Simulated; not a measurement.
# CH3, r2SCAN: a self-consistent calculation at fixed positions

Program: an electronic-structure code (development build), plane waves with its own PAW datasets. The system is an isolated atom, molecule or cluster in a periodic box.

## Input

Lengths are in Å, energies in eV and positions fractional. Keys for the starting density, mixing and convergence are left out.

```yaml
crystal:
  lattice:
    - [9.549323, 0.0, 0.0]
    - [0.0, 8.911907, 0.0]
    - [0.0, 0.0, 9.626611]
  atoms:
    - { symbol: C, position: [0.46651366, 0.46819495, 0.481811741], spin: 1.0 }
    - { symbol: H, position: [0.42315758, 0.545914349, 0.415671504], spin: 0.0 }
    - { symbol: H, position: [0.46519352, 0.506225249, 0.584328496], spin: 0.0 }
    - { symbol: H, position: [0.57684242, 0.454085651, 0.449654243], spin: 0.0 }
kpoints:
  mp_grid: { grid: [1, 1, 1], shift: [0.0, 0.0, 0.0] }
magnetization:
  spin_polarized: true
scf:
  occupations: { method: fermi_dirac }
hamiltonian:
  pseudopotentials: { kind: paw }
  xc: r2scan
basis:
  ecutwfc: 500
```

## Result

- Free energy: -297.9512 eV per cell, -74.4878 eV per atom (its zero depends on the PAW datasets)
- Energy extrapolated to zero smearing: -297.9512 eV per cell
- Valence electrons: 7
- k-points at the start of the run: 1
- Spin: collinear
- Total spin moment of the cell: about 1.0 μB

Electrons near each atom are the smooth valence density's integral over a sphere (radii in Å: C 1.06, H 0.66). The spheres may overlap, only waves up to 11 Å⁻¹ are summed, and the values aren't ionic charges. The spin moments are the program's own, from other spheres that don't overlap.

| Atom | Electrons | Spin moment, μB |
|---|---|---|
| C 1 | 4.29 | 0.16 |
| H 2 | 0.96 | 0.00 |
| H 3 | 0.93 | 0.00 |
| H 4 | 0.86 | 0.00 |

Long-wave Fourier components of the smooth valence density, as its integral over the cell times exp(-iG·r), in electrons:

| h k l | d, Å | Re | Im |
|---|---|---|---|
| 0 0 1 | 9.627 | -6.35 | -0.73 |
| 1 0 0 | 9.549 | -6.34 | -1.03 |
| 0 1 0 | 8.912 | -6.43 | -0.77 |
| 1 0 1 | 6.780 | 5.68 | 1.53 |
| 1 0 -1 | 6.780 | 5.83 | 0.29 |
| 0 1 1 | 6.540 | 5.78 | 1.39 |
| 0 1 -1 | 6.540 | 5.90 | 0.08 |
| 1 1 0 | 6.515 | 5.90 | 1.65 |
| 1 -1 0 | 6.515 | 5.77 | 0.24 |
| 1 1 1 | 5.396 | -5.23 | -2.13 |
| 1 1 -1 | 5.396 | -5.47 | -0.90 |
| 1 -1 1 | 5.396 | -5.24 | -0.66 |
| 1 -1 -1 | 5.396 | -5.26 | 0.33 |
| 0 0 2 | 4.813 | 4.71 | 1.22 |

This state isn't known to be the ground state.
